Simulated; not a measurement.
# Pt5In10, LDA: a self-consistent calculation at fixed positions

Program: an electronic-structure code (development build), plane waves with its own PAW datasets. The cell is a slab in vacuum. It was generated, and needn't be a real material.

## Input

Lengths are in Å, energies in eV and positions fractional. Keys for the starting density, mixing and convergence are left out.

```yaml
crystal:
  lattice:
    - [4.494192, 0.0, 0.0]
    - [-2.281055, 3.897391, 0.0]
    - [0.0, 0.0, 34.8724452]
  atoms:
    - { symbol: Pt, position: [0.959932, 0.040794, 0.24374546] }
    - { symbol: Pt, position: [0.638553, 0.414928, 0.35502904] }
    - { symbol: Pt, position: [0.318871, 0.763602, 0.45930948] }
    - { symbol: Pt, position: [0.03278, 0.127946, 0.56621411] }
    - { symbol: Pt, position: [0.609559, 0.443588, 0.6700232] }
    - { symbol: In, position: [0.571958, 0.342121, 0.2731434] }
    - { symbol: In, position: [0.317042, 0.746351, 0.37711111] }
    - { symbol: In, position: [0.945963, 0.07752, 0.48393417] }
    - { symbol: In, position: [0.616695, 0.400784, 0.59439816] }
    - { symbol: In, position: [0.311594, 0.739718, 0.70305453] }
    - { symbol: In, position: [0.911737, 0.04621, 0.33213644] }
    - { symbol: In, position: [0.618403, 0.383696, 0.43191254] }
    - { symbol: In, position: [0.300876, 0.700552, 0.53369871] }
    - { symbol: In, position: [0.997139, 0.103115, 0.63788095] }
    - { symbol: In, position: [0.667107, 0.420172, 0.75625455] }
kpoints:
  mp_grid: { grid: [5, 5, 1], shift: [0.0, 0.0, 0.0] }
magnetization:
  spin_polarized: false
scf:
  occupations: { method: gaussian, width: 0.0644 }
  lower_state_search: "off"
hamiltonian:
  pseudopotentials: { kind: paw }
  xc: lda
efield:
  axis: 3
  dipole_correction: true
basis:
  ecutwfc: 420
```

## Result

- Free energy: -115798.0094 eV per cell, -7719.8673 eV per atom (its zero depends on the PAW datasets)
- Energy extrapolated to zero smearing: -115798.0027 eV per cell
- Valence electrons: 220
- k-points at the start of the run: 13
- Spin: not polarised

Electrons near each atom are the smooth valence density's integral over a sphere (radii in Å: Pt 1.40, In 1.40). The spheres may overlap, only waves up to 11 Å⁻¹ are summed, and the values aren't ionic charges.

| Atom | Electrons |
|---|---|
| Pt 1 | 16.78 |
| Pt 2 | 17.20 |
| Pt 3 | 17.19 |
| Pt 4 | 17.23 |
| Pt 5 | 17.07 |
| In 6 | 11.44 |
| In 7 | 11.64 |
| In 8 | 11.60 |
| In 9 | 11.68 |
| In 10 | 11.48 |
| In 11 | 11.60 |
| In 12 | 11.60 |
| In 13 | 11.63 |
| In 14 | 11.67 |
| In 15 | 11.31 |

Long-wave Fourier components of the smooth valence density, as its integral over the cell times exp(-iG·r), in electrons:

| h k l | d, Å | Re | Im |
|---|---|---|---|
| 0 0 1 | 34.872 | -130 | -8.29 |
| 0 0 2 | 17.436 | -10.7 | 0.15 |
| 0 0 3 | 11.624 | 35.3 | 6.20 |
| 0 0 4 | 8.718 | 7.99 | 3.20 |
| 0 0 5 | 6.974 | -8.86 | -7.28 |
| 0 0 6 | 5.812 | -8.21 | -5.17 |
| 0 0 7 | 4.982 | -5.85 | 5.89 |
| 0 0 8 | 4.359 | 6.51 | 21.0 |
| 1 -1 0 | 3.908 | 18.6 | -9.81 |
| 0 1 0 | 3.897 | -7.43 | -19.9 |
| 1 -1 1 | 3.884 | 2.75 | -7.86 |
| 1 -1 -1 | 3.884 | -8.63 | 0.39 |
| 1 0 0 | 3.879 | -9.32 | 13.7 |
| 0 0 9 | 3.875 | 32.0 | -42.6 |

This state isn't known to be the ground state.
